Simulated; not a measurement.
# Zr2B4, a composed functional: a self-consistent calculation at fixed positions

Program: an electronic-structure code (development build), plane waves with its own PAW datasets. The cell is strained, with displaced atoms. It was generated, and needn't be a real material.

## Input

Lengths are in Å, energies in eV and positions fractional. Keys for the starting density, mixing and convergence are left out.

```yaml
crystal:
  lattice:
    - [1.345695, 2.796463, -3.564393]
    - [-1.55448, 2.893222, -0.018481]
    - [1.339093, 2.745084, 3.521508]
  atoms:
    - { symbol: Zr, position: [0.000675, 0.010871, 0.972781] }
    - { symbol: Zr, position: [0.514539, 0.042496, 0.506158] }
    - { symbol: B, position: [0.457069, 0.27348, 0.928193] }
    - { symbol: B, position: [0.934325, 0.334033, 0.41553] }
    - { symbol: B, position: [0.082536, 0.651324, 0.593255] }
    - { symbol: B, position: [0.579555, 0.663709, 0.085652] }
kpoints:
  mp_grid: { grid: [5, 7, 5], shift: [0.0, 0.0, 0.5] }
magnetization:
  spin_polarized: false
scf:
  occupations: { method: fermi_dirac }
  lower_state_search: "off"
hamiltonian:
  pseudopotentials: { kind: paw }
  xc: { exchange: r2scan, correlation: pbesol }
basis:
  ecutwfc: 500
```

## Result

- Free energy: -9036.9564 eV per cell, -1506.1594 eV per atom (its zero depends on the PAW datasets)
- Energy extrapolated to zero smearing: -9036.9474 eV per cell
- Valence electrons: 36
- k-points at the start of the run: 88
- Spin: not polarised

Electrons near each atom are the smooth valence density's integral over a sphere (radii in Å: Zr 1.40, B 1.15). The spheres may overlap, only waves up to 11 Å⁻¹ are summed, and the values aren't ionic charges.

| Atom | Electrons |
|---|---|
| Zr 1 | 10.54 |
| Zr 2 | 10.54 |
| B 3 | 3.47 |
| B 4 | 3.40 |
| B 5 | 3.38 |
| B 6 | 3.50 |

Long-wave Fourier components of the smooth valence density, as its integral over the cell times exp(-iG·r), in electrons:

| h k l | d, Å | Re | Im |
|---|---|---|---|
| 1 0 0 | 4.096 | -0.08 | 0.95 |
| 0 0 1 | 4.062 | 0.02 | 1.64 |
| 1 0 -1 | 3.543 | 7.10 | -1.30 |
| 1 1 0 | 2.987 | -0.09 | 1.65 |
| 0 1 1 | 2.962 | 0.75 | 2.48 |
| 1 1 1 | 2.825 | 8.02 | -1.64 |
| 0 1 0 | 2.660 | 7.84 | -1.94 |
| 1 0 1 | 2.494 | 6.65 | 0.47 |
| 2 1 0 | 2.224 | 8.58 | -2.03 |
| 0 1 2 | 2.193 | 8.98 | -0.14 |
| 2 0 -1 | 2.142 | 0.03 | -0.32 |
| 1 1 -1 | 2.132 | 8.33 | -1.85 |
| 1 0 -2 | 2.127 | -0.26 | -1.10 |
| 1 -1 -1 | 2.123 | 7.85 | 0.23 |

This state isn't known to be the ground state.
